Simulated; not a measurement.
# Gd2Mo2C3, PBE: a self-consistent calculation at fixed positions

Program: an electronic-structure code (development build), plane waves with its own PAW datasets. The cell is strained, with displaced atoms. It was generated, and needn't be a real material.

## Input

Lengths are in Å, energies in eV and positions fractional. Keys for the starting density, mixing and convergence are left out.

```yaml
crystal:
  lattice:
    - [0.024215, 3.405701, -0.013226]
    - [6.029696, -1.660045, 0.014948]
    - [2.292279, 0.037147, -5.282384]
  atoms:
    - { symbol: Gd, position: [0.375781, 0.778988, 0.8277], spin: 7.0 }
    - { symbol: Gd, position: [0.586753, 0.209408, 0.18654], spin: 7.0 }
    - { symbol: Mo, position: [0.153884, 0.320942, 0.6689], spin: 2.0 }
    - { symbol: Mo, position: [0.829799, 0.693822, 0.323404], spin: 2.0 }
    - { symbol: C, position: [0.256536, 0.496883, 0.254435] }
    - { symbol: C, position: [0.801548, 0.50773, 0.725076] }
    - { symbol: C, position: [0.970716, 0.984005, 0.034327] }
kpoints:
  mp_grid: { grid: [6, 3, 4], shift: [0.0, 0.0, 0.0] }
magnetization:
  spin_polarized: true
scf:
  occupations: { method: fermi_dirac }
hamiltonian:
  pseudopotentials: { kind: paw }
  xc: pbe
basis:
  ecutwfc: 420
```

## Result

- Free energy: -29330.8679 eV per cell, -4190.1240 eV per atom (its zero depends on the PAW datasets)
- Energy extrapolated to zero smearing: -29330.8225 eV per cell
- Valence electrons: 76
- k-points at the start of the run: 38
- Spin: collinear
- Total spin moment of the cell: about 14.0 μB

Electrons near each atom are the smooth valence density's integral over a sphere (radii in Å: Gd 1.40, Mo 1.40, C 1.06). The spheres may overlap, only waves up to 11 Å⁻¹ are summed, and the values aren't ionic charges. The spin moments are the program's own, from other spheres that don't overlap.

| Atom | Electrons | Spin moment, μB |
|---|---|---|
| Gd 1 | 15.87 | 6.82 |
| Gd 2 | 15.84 | 6.86 |
| Mo 3 | 12.85 | -0.05 |
| Mo 4 | 13.11 | -0.03 |
| C 5 | 3.82 | -0.03 |
| C 6 | 3.89 | -0.02 |
| C 7 | 3.91 | -0.03 |

Long-wave Fourier components of the smooth valence density, as its integral over the cell times exp(-iG·r), in electrons:

| h k l | d, Å | Re | Im |
|---|---|---|---|
| 0 1 0 | 5.546 | -6.01 | 1.10 |
| 0 0 1 | 5.285 | 4.80 | -1.60 |
| 0 1 1 | 4.924 | 3.11 | -0.65 |
| 1 0 0 | 3.264 | -5.38 | -1.24 |
| 1 -1 0 | 3.246 | -5.44 | -0.09 |
| 0 1 -1 | 3.238 | 14.2 | 3.30 |
| 0 2 1 | 2.992 | -18.4 | -0.14 |
| 1 0 1 | 2.946 | 9.74 | 1.33 |
| 1 -1 -1 | 2.911 | 9.36 | 2.90 |
| 0 1 2 | 2.868 | -19.1 | 0.69 |
| 0 2 0 | 2.773 | -20.8 | -0.03 |
| 0 0 2 | 2.643 | -21.2 | -0.81 |
| 1 -1 1 | 2.641 | -23.8 | -3.01 |
| 1 0 -1 | 2.635 | -23.8 | -3.22 |

This state isn't known to be the ground state.
